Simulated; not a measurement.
# CsNd2CoO5, a composed functional: a self-consistent calculation at fixed positions

Program: an electronic-structure code (development build), plane waves with its own PAW datasets. The cell is a known structure type with other elements put in, at an estimated volume. It was generated, and needn't be a real material.

## Input

Lengths are in Å, energies in eV and positions fractional. Keys for the starting density, mixing and convergence are left out.

```yaml
crystal:
  lattice:
    - [0.0, 6.117121, 0.0]
    - [3.911014, 0.0, 0.0]
    - [1.955507, 3.058561, -6.059607]
  atoms:
    - { symbol: Cs, position: [0.0, 0.0, 0.0] }
    - { symbol: Nd, position: [0.7031, 0.2031, 0.5938] }
    - { symbol: Nd, position: [0.2969, 0.7969, 0.4062] }
    - { symbol: Co, position: [0.5, 0.5, 0.0] }
    - { symbol: O, position: [0.5, 0.0, 0.0] }
    - { symbol: O, position: [0.11, 0.354, 0.292] }
    - { symbol: O, position: [0.598, 0.354, 0.292] }
    - { symbol: O, position: [0.89, 0.646, 0.708] }
    - { symbol: O, position: [0.402, 0.646, 0.708] }
kpoints:
  mp_grid: { grid: [4, 5, 3], shift: [0.5, 0.0, 0.0] }
magnetization:
  spin_polarized: false
scf:
  occupations: { method: fermi_dirac, width: 0.0742 }
  lower_state_search: "off"
hamiltonian:
  pseudopotentials: { kind: paw }
  xc:
    exchange: { pbe: { weight: 1.0, kappa: 0.626, mu: 0.2039 } }
    correlation: { pbe: { weight: 1.0, beta: 0.085 } }
basis:
  ecutwfc: 420
```

## Result

- Free energy: -28188.0578 eV per cell, -3132.0064 eV per atom (its zero depends on the PAW datasets)
- Energy extrapolated to zero smearing: -28187.6549 eV per cell
- Valence electrons: 84
- k-points at the start of the run: 30
- Spin: not polarised

Electrons near each atom are the smooth valence density's integral over a sphere (radii in Å: Cs 1.40, Nd 1.40, Co 1.39, O 0.95). The spheres may overlap, only waves up to 11 Å⁻¹ are summed, and the values aren't ionic charges.

| Atom | Electrons |
|---|---|
| Cs 1 | 6.76 |
| Nd 2 | 11.46 |
| Nd 3 | 11.46 |
| Co 4 | 16.56 |
| O 5 | 5.63 |
| O 6 | 5.54 |
| O 7 | 5.54 |
| O 8 | 5.54 |
| O 9 | 5.54 |

Long-wave Fourier components of the smooth valence density, as its integral over the cell times exp(-iG·r), in electrons:

| h k l | d, Å | Re | Im |
|---|---|---|---|
| 0 0 1 | 6.060 | 3.45 | 0.00 |
| 1 0 0 | 5.461 | -21.2 | 0.00 |
| 1 0 1 | 5.461 | -21.2 | 0.00 |
| 0 1 0 | 3.722 | -11.9 | 0.00 |
| 0 1 1 | 3.722 | -11.9 | 0.00 |
| 1 0 -1 | 3.371 | -1.94 | 0.00 |
| 1 0 2 | 3.371 | -1.94 | 0.00 |
| 1 1 1 | 3.295 | -2.05 | 0.00 |
| 1 -1 0 | 3.295 | -2.05 | 0.00 |
| 2 0 1 | 3.059 | 15.3 | 0.00 |
| 0 0 2 | 3.030 | 9.51 | 0.00 |
| 1 1 0 | 2.895 | 20.9 | 0.00 |
| 1 1 2 | 2.895 | 20.9 | 0.00 |
| 1 -1 1 | 2.895 | 20.9 | 0.00 |

This state isn't known to be the ground state.
